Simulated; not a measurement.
# Sn2Al2Sr3Si, PBE: a self-consistent calculation at fixed positions

Program: an electronic-structure code (development build), plane waves with its own PAW datasets. The cell is a crystal's, with a point defect. It was generated, and needn't be a real material.

## Input

Lengths are in Å, energies in eV and positions fractional. Keys for the starting density, mixing and convergence are left out.

```yaml
crystal:
  lattice:
    - [-0.174333, 0.175473, 4.927244]
    - [4.520059, -0.013205, -0.157443]
    - [2.317925, 10.190586, -2.191059]
  atoms:
    - { symbol: Sn, position: [0.349159, 0.631482, 0.716227] }
    - { symbol: Sn, position: [0.657788, 0.342857, 0.259755] }
    - { symbol: Al, position: [0.424429, 0.049689, 0.879001] }
    - { symbol: Al, position: [0.601527, 0.872932, 0.154358] }
    - { symbol: Sr, position: [0.977293, 0.491332, 0.992247] }
    - { symbol: Sr, position: [0.120908, 0.78035, 0.377559] }
    - { symbol: Sr, position: [0.763165, 0.18267, 0.628557] }
    - { symbol: Si, position: [0.576913, 0.509512, 0.080095] }
kpoints:
  mp_grid: { grid: [4, 4, 2], shift: [0.5, 0.5, 0.5] }
magnetization:
  spin_polarized: false
scf:
  occupations: { method: gaussian, width: 0.1904 }
  lower_state_search: "off"
hamiltonian:
  pseudopotentials: { kind: paw }
  xc: pbe
basis:
  ecutwfc: 420
```

## Result

- Free energy: -24384.8794 eV per cell, -3048.1099 eV per atom (its zero depends on the PAW datasets)
- Energy extrapolated to zero smearing: -24384.8376 eV per cell
- Valence electrons: 68
- k-points at the start of the run: 16
- Spin: not polarised

Electrons near each atom are the smooth valence density's integral over a sphere (radii in Å: Sn 1.40, Al 1.40, Sr 1.40, Si 1.40). The spheres may overlap, only waves up to 11 Å⁻¹ are summed, and the values aren't ionic charges.

| Atom | Electrons |
|---|---|
| Sn 1 | 12.31 |
| Sn 2 | 13.04 |
| Al 3 | 1.90 |
| Al 4 | 2.72 |
| Sr 5 | 8.27 |
| Sr 6 | 8.04 |
| Sr 7 | 8.02 |
| Si 8 | 4.90 |

Long-wave Fourier components of the smooth valence density, as its integral over the cell times exp(-iG·r), in electrons:

| h k l | d, Å | Re | Im |
|---|---|---|---|
| 0 0 1 | 10.266 | -0.72 | -1.61 |
| 0 0 2 | 5.133 | -13.6 | -4.78 |
| 1 0 0 | 4.852 | -5.02 | 4.94 |
| 1 0 -1 | 4.702 | -10.5 | 3.87 |
| 0 1 0 | 4.408 | -15.7 | -0.14 |
| 0 1 1 | 4.405 | -14.4 | -0.82 |
| 1 0 1 | 4.127 | 12.0 | 0.16 |
| 1 0 -2 | 3.864 | 8.53 | -7.77 |
| 0 1 -1 | 3.770 | -0.71 | -1.95 |
| 0 1 2 | 3.763 | -1.56 | 3.51 |
| 1 -1 -1 | 3.444 | 22.7 | -0.06 |
| 0 0 3 | 3.422 | 18.9 | 0.74 |
| 1 -1 0 | 3.316 | -16.9 | -2.10 |
| 1 0 2 | 3.263 | 19.8 | 6.01 |

This state isn't known to be the ground state.
